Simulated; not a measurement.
# F6CRb2Cs, r2SCAN: a self-consistent calculation at fixed positions

Program: an electronic-structure code (development build), plane waves with its own PAW datasets. The cell is a known structure type with other elements put in, then strained and with its atoms displaced. It was generated, and needn't be a real material.

## Input

Lengths are in Å, energies in eV and positions fractional. Keys for the starting density, mixing and convergence are left out.

```yaml
crystal:
  lattice:
    - [0.030365, 4.334682, 4.428332]
    - [4.430528, -0.009086, 4.467783]
    - [4.397231, 4.340836, 0.024211]
  atoms:
    - { symbol: F, position: [0.772097, 0.235158, 0.213137] }
    - { symbol: F, position: [0.22842, 0.783069, 0.224043] }
    - { symbol: F, position: [0.226008, 0.789986, 0.768391] }
    - { symbol: F, position: [0.771705, 0.238712, 0.773565] }
    - { symbol: F, position: [0.21684, 0.218093, 0.782515] }
    - { symbol: F, position: [0.789281, 0.771625, 0.235561] }
    - { symbol: C, position: [0.007493, 0.989977, 0.00074] }
    - { symbol: Rb, position: [0.24802, 0.248892, 0.25014] }
    - { symbol: Rb, position: [0.747326, 0.747255, 0.744863] }
    - { symbol: Cs, position: [0.508266, 0.511196, 0.478845] }
kpoints:
  mp_grid: { grid: [4, 4, 4], shift: [0.0, 0.0, 0.5] }
magnetization:
  spin_polarized: false
scf:
  occupations: { method: fermi_dirac }
  lower_state_search: "off"
hamiltonian:
  pseudopotentials: { kind: paw }
  xc: r2scan
total_charge: -1
basis:
  ecutwfc: 500
```

## Result

- Free energy: -17346.1232 eV per cell, -1734.6123 eV per atom (its zero depends on the PAW datasets)
- Energy extrapolated to zero smearing: -17346.1232 eV per cell
- Valence electrons: 74
- k-points at the start of the run: 32
- Spin: not polarised

Electrons near each atom are the smooth valence density's integral over a sphere (radii in Å: F 0.96, C 1.06, Rb 1.40, Cs 1.40). The spheres may overlap, only waves up to 11 Å⁻¹ are summed, and the values aren't ionic charges.

| Atom | Electrons |
|---|---|
| F 1 | 6.72 |
| F 2 | 6.73 |
| F 3 | 6.71 |
| F 4 | 6.71 |
| F 5 | 6.70 |
| F 6 | 6.72 |
| C 7 | 2.94 |
| Rb 8 | 7.46 |
| Rb 9 | 7.47 |
| Cs 10 | 6.99 |

Long-wave Fourier components of the smooth valence density, as its integral over the cell times exp(-iG·r), in electrons:

| h k l | d, Å | Re | Im |
|---|---|---|---|
| 0 1 0 | 5.102 | 3.21 | 0.29 |
| 1 1 1 | 5.088 | 5.18 | -0.33 |
| 0 0 1 | 5.052 | 3.09 | -0.75 |
| 1 0 0 | 5.042 | 3.65 | 0.18 |
| 1 1 0 | 4.436 | 9.82 | -2.89 |
| 0 1 1 | 4.398 | 9.64 | -0.71 |
| 1 0 1 | 4.342 | 9.31 | -0.30 |
| 1 2 1 | 3.146 | 4.54 | 0.07 |
| 0 1 -1 | 3.108 | 3.65 | -2.23 |
| 1 0 -1 | 3.101 | 3.98 | -0.57 |
| 2 1 1 | 3.098 | 4.38 | 1.52 |
| 1 -1 0 | 3.091 | 3.64 | -2.33 |
| 1 1 2 | 3.089 | 3.80 | -0.04 |
| 1 2 0 | 2.681 | -2.57 | -0.20 |

This state isn't known to be the ground state.
